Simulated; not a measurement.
# Bi2Cl4Cu2S2, r2SCAN: a self-consistent calculation at fixed positions

Program: an electronic-structure code (development build), plane waves with its own PAW datasets. The cell matches entry 1537244 of the Crystallography Open Database, at 1.042 times its volume per atom.

## Input

Lengths are in Å, energies in eV and positions fractional. Keys for the starting density, mixing and convergence are left out.

```yaml
crystal:
  lattice:
    - [2.01156862, 6.48020066, 0.0]
    - [2.01156862, -6.48020066, 0.0]
    - [0.0, 0.0, -8.71426327]
  atoms:
    - { symbol: Bi, position: [0.2997, 0.7003, 0.75] }
    - { symbol: Bi, position: [0.7003, 0.2997, 0.25] }
    - { symbol: Cl, position: [0.35239, 0.64761, 0.43825] }
    - { symbol: Cl, position: [0.64761, 0.35239, 0.93825] }
    - { symbol: Cl, position: [0.64761, 0.35239, 0.56175] }
    - { symbol: Cl, position: [0.35239, 0.64761, 0.06175] }
    - { symbol: Cu, position: [0.0, 0.0, 0.5] }
    - { symbol: Cu, position: [0.0, 0.0, 0.0] }
    - { symbol: S, position: [0.93727, 0.06273, 0.75] }
    - { symbol: S, position: [0.06273, 0.93727, 0.25] }
kpoints:
  mp_grid: { grid: [5, 5, 2], shift: [0.5, 0.5, 0.5] }
magnetization:
  spin_polarized: false
scf:
  occupations: { method: fermi_dirac }
  lower_state_search: "off"
hamiltonian:
  pseudopotentials: { kind: paw }
  xc: r2scan
basis:
  ecutwfc: 500
```

## Result

- Free energy: -44237.5209 eV per cell, -4423.7521 eV per atom (its zero depends on the PAW datasets)
- Energy extrapolated to zero smearing: -44237.5190 eV per cell
- Valence electrons: 108
- k-points at the start of the run: 9
- Spin: not polarised

Electrons near each atom are the smooth valence density's integral over a sphere (radii in Å: Bi 1.40, Cl 1.28, Cu 1.40, S 1.32). The spheres may overlap, only waves up to 11 Å⁻¹ are summed, and the values aren't ionic charges.

| Atom | Electrons |
|---|---|
| Bi 1 | 12.54 |
| Bi 2 | 12.54 |
| Cl 3 | 6.19 |
| Cl 4 | 6.19 |
| Cl 5 | 6.19 |
| Cl 6 | 6.19 |
| Cu 7 | 18.30 |
| Cu 8 | 18.30 |
| S 9 | 5.36 |
| S 10 | 5.36 |

Long-wave Fourier components of the smooth valence density, as its integral over the cell times exp(-iG·r), in electrons:

| h k l | d, Å | Re | Im |
|---|---|---|---|
| 1 -1 0 | 6.480 | 15.5 | 0.00 |
| 1 -1 1 | 5.200 | -11.8 | 0.00 |
| 1 -1 -1 | 5.200 | 11.8 | 0.00 |
| 0 0 2 | 4.357 | 18.5 | 0.00 |
| 0 1 0 | 3.842 | 21.7 | 0.00 |
| 1 0 0 | 3.842 | 21.7 | 0.00 |
| 1 -1 2 | 3.616 | 38.0 | 0.00 |
| 1 -1 -2 | 3.616 | 38.0 | 0.00 |
| 0 1 1 | 3.516 | -9.48 | 0.00 |
| 0 1 -1 | 3.516 | 9.48 | 0.00 |
| 1 0 1 | 3.516 | 9.48 | 0.00 |
| 1 0 -1 | 3.516 | -9.48 | 0.00 |
| 2 -2 0 | 3.240 | 22.3 | 0.00 |
| 2 -2 1 | 3.037 | 6.76 | 0.00 |

This state isn't known to be the ground state.
